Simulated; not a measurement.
# Sr2Fe, r2SCAN: a self-consistent calculation at fixed positions

Program: an electronic-structure code (development build), plane waves with its own PAW datasets. The cell is a known structure type with other elements put in, then strained and with its atoms displaced. It was generated, and needn't be a real material.

## Input

Lengths are in Å, energies in eV and positions fractional. Keys for the starting density, mixing and convergence are left out.

```yaml
crystal:
  lattice:
    - [1.942234, 3.530741, -0.000135]
    - [-1.943963, 3.531739, -0.023166]
    - [-1.903231, 1.15412, 6.889993]
  atoms:
    - { symbol: Sr, position: [0.295534, 0.461084, 0.776739] }
    - { symbol: Sr, position: [0.647031, 0.569697, 0.215144] }
    - { symbol: Fe, position: [0.00274, 0.915976, 0.004718] }
kpoints:
  mp_grid: { grid: [5, 6, 3], shift: [0.0, 0.0, 0.5] }
magnetization:
  spin_polarized: false
scf:
  occupations: { method: fermi_dirac, width: 0.0273 }
  lower_state_search: "off"
hamiltonian:
  pseudopotentials: { kind: paw }
  xc: r2scan
basis:
  ecutwfc: 500
```

## Result

- Free energy: -11591.7827 eV per cell, -3863.9276 eV per atom (its zero depends on the PAW datasets)
- Energy extrapolated to zero smearing: -11591.7744 eV per cell
- Valence electrons: 36
- k-points at the start of the run: 46
- Spin: not polarised

Electrons near each atom are the smooth valence density's integral over a sphere (radii in Å: Sr 1.40, Fe 1.40). The spheres may overlap, only waves up to 11 Å⁻¹ are summed, and the values aren't ionic charges.

| Atom | Electrons |
|---|---|
| Sr 1 | 8.23 |
| Sr 2 | 8.26 |
| Fe 3 | 15.72 |

Long-wave Fourier components of the smooth valence density, as its integral over the cell times exp(-iG·r), in electrons:

| h k l | d, Å | Re | Im |
|---|---|---|---|
| 0 0 1 | 6.905 | 18.3 | -0.37 |
| 1 1 0 | 3.485 | 12.2 | 6.24 |
| 0 0 2 | 3.453 | 2.38 | -1.23 |
| 1 0 0 | 3.363 | 7.68 | -1.07 |
| 0 1 1 | 3.353 | 12.3 | 5.79 |
| 1 1 1 | 3.336 | 1.05 | 4.55 |
| 0 1 0 | 3.248 | 0.94 | 6.96 |
| 1 0 -1 | 3.227 | 2.42 | -1.34 |
| 1 1 -1 | 2.927 | 18.7 | 6.36 |
| 1 0 1 | 2.854 | 17.8 | 0.86 |
| 0 1 2 | 2.828 | 18.5 | 4.65 |
| 1 1 2 | 2.679 | 5.78 | 4.10 |
| 0 1 -1 | 2.648 | 5.08 | 6.09 |
| 1 0 -2 | 2.621 | 11.2 | 0.51 |

This state isn't known to be the ground state.
